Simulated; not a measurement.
# Ni4Cl4O12, PBE: a self-consistent calculation at fixed positions

Program: an electronic-structure code (development build), plane waves with its own PAW datasets. The cell is a known structure type with other elements put in, at an estimated volume. It was generated, and needn't be a real material.

## Input

Lengths are in Å, energies in eV and positions fractional. Keys for the starting density, mixing and convergence are left out.

```yaml
crystal:
  lattice:
    - [5.31441566, 0.0, 0.0]
    - [-2.65720733, 4.60241974, 0.0]
    - [-5.31441465, 3.06827172, 11.32018818]
  atoms:
    - { symbol: Ni, position: [0.0, 0.0, 0.0], spin: 2.0 }
    - { symbol: Ni, position: [0.0, 0.0, 0.5], spin: 2.0 }
    - { symbol: Ni, position: [0.5, 0.5, 0.25], spin: -2.0 }
    - { symbol: Ni, position: [0.5, 0.5, 0.75], spin: -2.0 }
    - { symbol: Cl, position: [0.25, 0.75, 0.375], spin: 0.0 }
    - { symbol: Cl, position: [0.25, 0.75, 0.875], spin: 0.0 }
    - { symbol: Cl, position: [0.75, 0.25, 0.125], spin: 0.0 }
    - { symbol: Cl, position: [0.75, 0.25, 0.625], spin: 0.0 }
    - { symbol: O, position: [0.9701, 0.4701, 0.375], spin: 0.0 }
    - { symbol: O, position: [0.9701, 0.4701, 0.875], spin: 0.0 }
    - { symbol: O, position: [0.5299, 0.75, 0.375], spin: 0.0 }
    - { symbol: O, position: [0.5299, 0.75, 0.875], spin: 0.0 }
    - { symbol: O, position: [0.25, 0.0299, 0.375], spin: 0.0 }
    - { symbol: O, position: [0.25, 0.0299, 0.875], spin: 0.0 }
    - { symbol: O, position: [0.0299, 0.5299, 0.125], spin: 0.0 }
    - { symbol: O, position: [0.0299, 0.5299, 0.625], spin: 0.0 }
    - { symbol: O, position: [0.4701, 0.25, 0.125], spin: 0.0 }
    - { symbol: O, position: [0.4701, 0.25, 0.625], spin: 0.0 }
    - { symbol: O, position: [0.75, 0.9701, 0.125], spin: 0.0 }
    - { symbol: O, position: [0.75, 0.9701, 0.625], spin: 0.0 }
kpoints:
  mp_grid: { grid: [4, 4, 2], shift: [0.0, 0.0, 0.5] }
magnetization:
  spin_polarized: true
scf:
  occupations: { method: fermi_dirac }
hamiltonian:
  pseudopotentials: { kind: paw }
  xc: pbe
basis:
  ecutwfc: 420
```

## Result

- Free energy: -34440.8673 eV per cell, -1722.0434 eV per atom (its zero depends on the PAW datasets)
- Energy extrapolated to zero smearing: -34440.6347 eV per cell
- Valence electrons: 172
- k-points at the start of the run: 6
- Spin: collinear
- Total spin moment of the cell: about 0.0 μB

Electrons near each atom are the smooth valence density's integral over a sphere (radii in Å: Ni 1.38, Cl 1.28, O 0.95). The spheres may overlap, only waves up to 11 Å⁻¹ are summed, and the values aren't ionic charges. The spin moments are the program's own, from other spheres that don't overlap.

| Atom | Electrons | Spin moment, μB |
|---|---|---|
| Ni 1 | 16.84 | 1.09 |
| Ni 2 | 16.84 | 1.09 |
| Ni 3 | 16.84 | -1.09 |
| Ni 4 | 16.84 | -1.09 |
| Cl 5 | 9.12 | 0.00 |
| Cl 6 | 9.12 | 0.00 |
| Cl 7 | 9.12 | 0.00 |
| Cl 8 | 9.12 | 0.00 |
| O 9 | 5.83 | 0.00 |
| O 10 | 5.83 | 0.00 |
| O 11 | 5.83 | 0.00 |
| O 12 | 5.83 | 0.00 |
| O 13 | 5.83 | 0.00 |
| O 14 | 5.83 | 0.00 |
| O 15 | 5.83 | 0.00 |
| O 16 | 5.83 | 0.00 |
| O 17 | 5.83 | 0.00 |
| O 18 | 5.83 | 0.00 |
| O 19 | 5.83 | 0.00 |
| O 20 | 5.83 | 0.00 |

Long-wave Fourier components of the smooth valence density, as its integral over the cell times exp(-iG·r), in electrons:

| h k l | d, Å | Re | Im |
|---|---|---|---|
| 0 1 2 | 4.046 | 29.9 | 0.00 |
| 1 -1 0 | 4.046 | 29.9 | 0.00 |
| 1 0 -2 | 4.046 | 29.9 | 0.00 |
| 0 1 -2 | 3.120 | 79.5 | 0.00 |
| 1 0 2 | 3.120 | 79.5 | 0.00 |
| 1 -1 -4 | 3.120 | 79.5 | 0.00 |
| 0 0 4 | 2.830 | -8.82 | 0.00 |
| 1 1 0 | 2.657 | 40.8 | 0.00 |
| 1 -2 -2 | 2.657 | 40.8 | 0.00 |
| 2 -1 -2 | 2.657 | 40.8 | 0.00 |
| 1 1 2 | 2.405 | 34.5 | 0.00 |
| 1 1 -2 | 2.405 | -34.5 | 0.00 |
| 1 -2 0 | 2.405 | 34.5 | 0.00 |
| 1 -2 -4 | 2.405 | -34.5 | 0.00 |

This state isn't known to be the ground state.
